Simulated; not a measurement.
# Dy3V3Hg3, PBE: a self-consistent calculation at fixed positions

Program: an electronic-structure code (development build), plane waves with its own PAW datasets. The cell is a known structure type with other elements put in, at an estimated volume. It was generated, and needn't be a real material.

## Input

Lengths are in Å, energies in eV and positions fractional. Keys for the starting density, mixing and convergence are left out.

```yaml
crystal:
  lattice:
    - [3.73633332, 6.47151594, 0.0]
    - [-3.73633332, 6.47151594, 0.0]
    - [0.0, 0.0, 3.73584644]
  atoms:
    - { symbol: Dy, position: [0.6, 0.4, 0.5], spin: 5.0 }
    - { symbol: Dy, position: [0.4, 0.0, 0.5], spin: -5.0 }
    - { symbol: Dy, position: [0.0, 0.6, 0.5], spin: 5.0 }
    - { symbol: V, position: [0.0, 0.0, 0.5], spin: -2.0 }
    - { symbol: V, position: [0.3333, 0.3334, 0.0], spin: 2.0 }
    - { symbol: V, position: [0.6667, 0.6666, 0.0], spin: -2.0 }
    - { symbol: Hg, position: [0.26, 0.74, 0.0], spin: 0.0 }
    - { symbol: Hg, position: [0.74, 0.0, 0.0], spin: 0.0 }
    - { symbol: Hg, position: [0.0, 0.26, 0.0], spin: 0.0 }
kpoints:
  mp_grid: { grid: [3, 3, 5], shift: [0.0, 0.0, 0.5] }
magnetization:
  spin_polarized: true
scf:
  occupations: { method: methfessel_paxton, width: 0.176 }
hamiltonian:
  pseudopotentials: { kind: paw }
  xc: pbe
basis:
  ecutwfc: 420
```

## Result

- Free energy: -81991.1479 eV per cell, -9110.1275 eV per atom (its zero depends on the PAW datasets)
- Energy extrapolated to zero smearing: -81991.1362 eV per cell
- Valence electrons: 159
- k-points at the start of the run: 15
- Spin: collinear
- Total spin moment of the cell: about 1.7 μB

Electrons near each atom are the smooth valence density's integral over a sphere (radii in Å: Dy 1.40, V 1.40, Hg 1.40). The spheres may overlap, only waves up to 11 Å⁻¹ are summed, and the values aren't ionic charges. The spin moments are the program's own, from other spheres that don't overlap.

| Atom | Electrons | Spin moment, μB |
|---|---|---|
| Dy 1 | 17.95 | 4.69 |
| Dy 2 | 17.95 | -4.77 |
| Dy 3 | 17.95 | 4.69 |
| V 4 | 12.25 | -2.33 |
| V 5 | 12.13 | 2.24 |
| V 6 | 12.13 | -2.28 |
| Hg 7 | 18.84 | -0.03 |
| Hg 8 | 18.84 | -0.03 |
| Hg 9 | 18.84 | -0.03 |

Long-wave Fourier components of the smooth valence density, as its integral over the cell times exp(-iG·r), in electrons:

| h k l | d, Å | Re | Im |
|---|---|---|---|
| 0 1 0 | 6.471 | 4.66 | 0.00 |
| 1 0 0 | 6.471 | 4.68 | 0.00 |
| 1 1 0 | 6.471 | 4.68 | 0.00 |
| 1 -1 0 | 3.736 | -6.40 | 0.21 |
| 1 2 0 | 3.736 | -6.40 | 0.23 |
| 2 1 0 | 3.736 | -6.40 | -0.23 |
| 0 0 1 | 3.736 | 9.95 | 0.00 |
| 0 2 0 | 3.236 | 8.37 | 0.01 |
| 2 0 0 | 3.236 | 8.34 | 0.01 |
| 2 2 0 | 3.236 | 8.35 | -0.02 |
| 0 1 1 | 3.235 | 2.17 | 0.00 |
| 0 1 -1 | 3.235 | 2.17 | 0.00 |
| 1 0 1 | 3.235 | 2.19 | -0.01 |
| 1 0 -1 | 3.235 | 2.19 | -0.01 |

A later search on this cell and these settings reached a state 1.1 meV per atom lower, so the state above isn't the ground state. An open f shell has many self-consistent states, and a run often ends in a higher one.
